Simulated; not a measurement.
# Dy4As8Cu4, LDA: a self-consistent calculation at fixed positions

Program: an electronic-structure code (development build), plane waves with its own PAW datasets. The cell is a slab in vacuum. It was generated, and needn't be a real material.

## Input

Lengths are in Å, energies in eV and positions fractional. Keys for the starting density, mixing and convergence are left out.

```yaml
crystal:
  lattice:
    - [9.93128, 0.0, 0.0]
    - [-0.006093, -3.932993, 0.0]
    - [0.0, 0.0, 23.17291134]
  atoms:
    - { symbol: Dy, position: [0.244985, 0.234382, 0.46176727] }
    - { symbol: Dy, position: [0.232668, 0.231924, 0.62476503] }
    - { symbol: Dy, position: [0.775771, 0.748723, 0.3668076] }
    - { symbol: Dy, position: [0.775747, 0.739245, 0.53680861] }
    - { symbol: As, position: [0.983923, 0.248434, 0.3741771] }
    - { symbol: As, position: [0.99149, 0.301908, 0.54417006] }
    - { symbol: As, position: [0.018878, 0.651147, 0.44799556] }
    - { symbol: As, position: [0.018444, 0.72975, 0.6331924] }
    - { symbol: As, position: [0.326041, 0.711917, 0.37504178] }
    - { symbol: As, position: [0.341766, 0.756926, 0.54729536] }
    - { symbol: As, position: [0.68218, 0.279018, 0.45479689] }
    - { symbol: As, position: [0.670402, 0.206083, 0.62445109] }
    - { symbol: Cu, position: [0.479762, 0.270093, 0.36793456] }
    - { symbol: Cu, position: [0.522754, 0.203434, 0.53567628] }
    - { symbol: Cu, position: [0.496708, 0.740972, 0.45037761] }
    - { symbol: Cu, position: [0.53332, 0.725525, 0.62327852] }
kpoints:
  mp_grid: { grid: [2, 5, 1], shift: [0.5, 0.0, 0.0] }
magnetization:
  spin_polarized: false
scf:
  occupations: { method: fermi_dirac }
  lower_state_search: "off"
hamiltonian:
  pseudopotentials: { kind: paw }
  xc: lda
efield:
  axis: 3
  dipole_correction: true
  amplitude: 0.157
basis:
  ecutwfc: 420
```

## Result

- Free energy: -105966.2452 eV per cell, -6622.8903 eV per atom (its zero depends on the PAW datasets)
- Energy extrapolated to zero smearing: -105964.6933 eV per cell
- Valence electrons: 276
- k-points at the start of the run: 5
- Spin: not polarised

Electrons near each atom are the smooth valence density's integral over a sphere (radii in Å: Dy 1.40, As 1.40, Cu 1.40). The spheres may overlap, only waves up to 11 Å⁻¹ are summed, and the values aren't ionic charges.

| Atom | Electrons |
|---|---|
| Dy 1 | 17.98 |
| Dy 2 | 17.92 |
| Dy 3 | 17.91 |
| Dy 4 | 17.98 |
| As 5 | 14.07 |
| As 6 | 14.02 |
| As 7 | 14.12 |
| As 8 | 13.87 |
| As 9 | 14.05 |
| As 10 | 14.17 |
| As 11 | 14.15 |
| As 12 | 14.05 |
| Cu 13 | 18.39 |
| Cu 14 | 18.57 |
| Cu 15 | 18.53 |
| Cu 16 | 18.51 |

Long-wave Fourier components of the smooth valence density, as its integral over the cell times exp(-iG·r), in electrons:

| h k l | d, Å | Re | Im |
|---|---|---|---|
| 0 0 1 | 23.173 | -227 | -3.34 |
| 0 0 2 | 11.586 | 110 | 3.92 |
| 1 0 0 | 9.931 | -34.5 | 3.10 |
| 1 0 1 | 9.128 | 33.0 | -1.13 |
| 1 0 -1 | 9.128 | 25.8 | -3.59 |
| 0 0 3 | 7.724 | 7.45 | -1.53 |
| 1 0 2 | 7.540 | -19.2 | 0.43 |
| 1 0 -2 | 7.540 | -14.4 | 1.46 |
| 1 0 3 | 6.097 | -1.61 | -2.35 |
| 1 0 -3 | 6.097 | 7.29 | 1.34 |
| 0 0 4 | 5.793 | -65.2 | -1.35 |
| 1 0 4 | 5.004 | 19.1 | 5.25 |
| 1 0 -4 | 5.004 | -7.42 | -1.49 |
| 2 0 0 | 4.966 | 24.2 | -1.17 |

This state isn't known to be the ground state.
